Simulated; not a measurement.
# Zn3Pr, PBE: a self-consistent calculation at fixed positions

Program: an electronic-structure code (development build), plane waves with its own PAW datasets. The cell is a known structure type with other elements put in, at an estimated volume. It was generated, and needn't be a real material.

## Input

Lengths are in Å, energies in eV and positions fractional. Keys for the starting density, mixing and convergence are left out.

```yaml
crystal:
  lattice:
    - [0.0, 3.639645, 3.639645]
    - [3.639645, 0.0, 3.639645]
    - [3.639645, 3.639645, 0.0]
  atoms:
    - { symbol: Zn, position: [0.5, 0.5, 0.5] }
    - { symbol: Pr, position: [0.0, 0.0, 0.0] }
    - { symbol: Zn, position: [0.25, 0.25, 0.25] }
    - { symbol: Zn, position: [0.75, 0.75, 0.75] }
kpoints:
  mp_grid: { grid: [4, 4, 4], shift: [0.0, 0.0, 0.0] }
magnetization:
  spin_polarized: false
scf:
  occupations: { method: gaussian, width: 0.0509 }
  lower_state_search: "off"
hamiltonian:
  pseudopotentials: { kind: paw }
  xc: pbe
basis:
  ecutwfc: 420
```

## Result

- Free energy: -16891.3110 eV per cell, -4222.8278 eV per atom (its zero depends on the PAW datasets)
- Energy extrapolated to zero smearing: -16891.2947 eV per cell
- Valence electrons: 49
- k-points at the start of the run: 8
- Spin: not polarised

Electrons near each atom are the smooth valence density's integral over a sphere (radii in Å: Zn 1.40, Pr 1.40). The spheres may overlap, only waves up to 11 Å⁻¹ are summed, and the values aren't ionic charges.

| Atom | Electrons |
|---|---|
| Zn 1 | 10.96 |
| Pr 2 | 10.44 |
| Zn 3 | 11.04 |
| Zn 4 | 11.04 |

Long-wave Fourier components of the smooth valence density, as the integral over the cell of the density times exp(-iG·r), in electrons:

| h k l | d, Å | Re | Im |
|---|---|---|---|
| 0 1 0 | 4.203 | -1.77 | 0.00 |
| 1 0 0 | 4.203 | -1.77 | 0.00 |
| 0 0 1 | 4.203 | -1.77 | 0.00 |
| 1 1 1 | 4.203 | -1.77 | 0.00 |
| 1 1 0 | 3.640 | -2.27 | 0.00 |
| 0 1 1 | 3.640 | -2.27 | 0.00 |
| 1 0 1 | 3.640 | -2.27 | 0.00 |
| 1 2 1 | 2.574 | 27.3 | 0.00 |
| 1 -1 0 | 2.574 | 27.3 | 0.00 |
| 2 1 1 | 2.574 | 27.3 | 0.00 |
| 0 1 -1 | 2.574 | 27.3 | 0.00 |
| 1 0 -1 | 2.574 | 27.3 | 0.00 |
| 1 1 2 | 2.574 | 27.3 | 0.00 |
| 0 2 1 | 2.195 | -3.65 | 0.00 |

This state isn't known to be the ground state. Spin polarisation was switched off, and a magnetic state may lie much lower.
